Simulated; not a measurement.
# Pu2Zn4, r2SCAN: a self-consistent calculation at fixed positions

Program: an electronic-structure code (development build), plane waves with its own PAW datasets. The cell matches entry 1523419 of the Crystallography Open Database, at 1.002 times its volume per atom.

## Input

Lengths are in Å, energies in eV and positions fractional. Keys for the starting density, mixing and convergence are left out.

```yaml
crystal:
  lattice:
    - [0.0, 3.8819585, 3.8819585]
    - [3.8819585, 0.0, 3.8819585]
    - [3.8819585, 3.8819585, 0.0]
  atoms:
    - { symbol: Pu, position: [0.0, 0.0, 0.0] }
    - { symbol: Pu, position: [0.25, 0.25, 0.25] }
    - { symbol: Zn, position: [0.625, 0.625, 0.625] }
    - { symbol: Zn, position: [0.125, 0.625, 0.625] }
    - { symbol: Zn, position: [0.625, 0.625, 0.125] }
    - { symbol: Zn, position: [0.625, 0.125, 0.625] }
kpoints:
  mp_grid: { grid: [4, 4, 4], shift: [0.0, 0.0, 0.0] }
magnetization:
  spin_polarized: true
scf:
  occupations: { method: fermi_dirac }
hamiltonian:
  pseudopotentials: { kind: paw }
  xc: r2scan
basis:
  ecutwfc: 500
```

## Result

- Free energy: -43461.3201 eV per cell, -7243.5534 eV per atom (its zero depends on the PAW datasets)
- Energy extrapolated to zero smearing: -43461.2059 eV per cell
- Valence electrons: 80
- k-points at the start of the run: 36 (the crystal's symmetry wasn't imposed)
- Spin: collinear
- Total spin moment of the cell: about 11.6 μB

Electrons near each atom are the smooth valence density's integral over a sphere (radii in Å: Pu 1.40, Zn 1.40). The spheres may overlap, only waves up to 11 Å⁻¹ are summed, and the values aren't ionic charges. The spin moments are the program's own, from other spheres that don't overlap.

| Atom | Electrons | Spin moment, μB |
|---|---|---|
| Pu 1 | 13.30 | 5.26 |
| Pu 2 | 13.29 | 5.26 |
| Zn 3 | 11.36 | 0.01 |
| Zn 4 | 11.36 | 0.01 |
| Zn 5 | 11.36 | 0.01 |
| Zn 6 | 11.36 | 0.01 |

Long-wave Fourier components of the smooth valence density, as the integral over the cell of the density times exp(-iG·r), in electrons:

| h k l | d, Å | Re | Im |
|---|---|---|---|
| 0 0 1 | 4.482 | -3.25 | 3.25 |
| 0 1 0 | 4.482 | -3.25 | 3.25 |
| 1 0 0 | 4.482 | -3.25 | 3.25 |
| 1 1 1 | 4.482 | -3.25 | -3.25 |
| 0 1 -1 | 2.745 | 13.1 | 0.00 |
| 1 0 -1 | 2.745 | 13.1 | 0.00 |
| 1 1 2 | 2.745 | 13.1 | 0.00 |
| 1 2 1 | 2.745 | 13.1 | 0.00 |
| 1 -1 0 | 2.745 | 13.1 | 0.00 |
| 2 1 1 | 2.745 | 13.1 | 0.00 |
| 0 1 2 | 2.341 | 15.2 | 15.2 |
| 0 2 1 | 2.341 | 15.2 | 15.2 |
| 1 0 2 | 2.341 | 15.2 | 15.2 |
| 1 1 -1 | 2.341 | 15.2 | -15.2 |

This state isn't known to be the ground state. An open f shell has many self-consistent states, and a run often ends in a higher one.
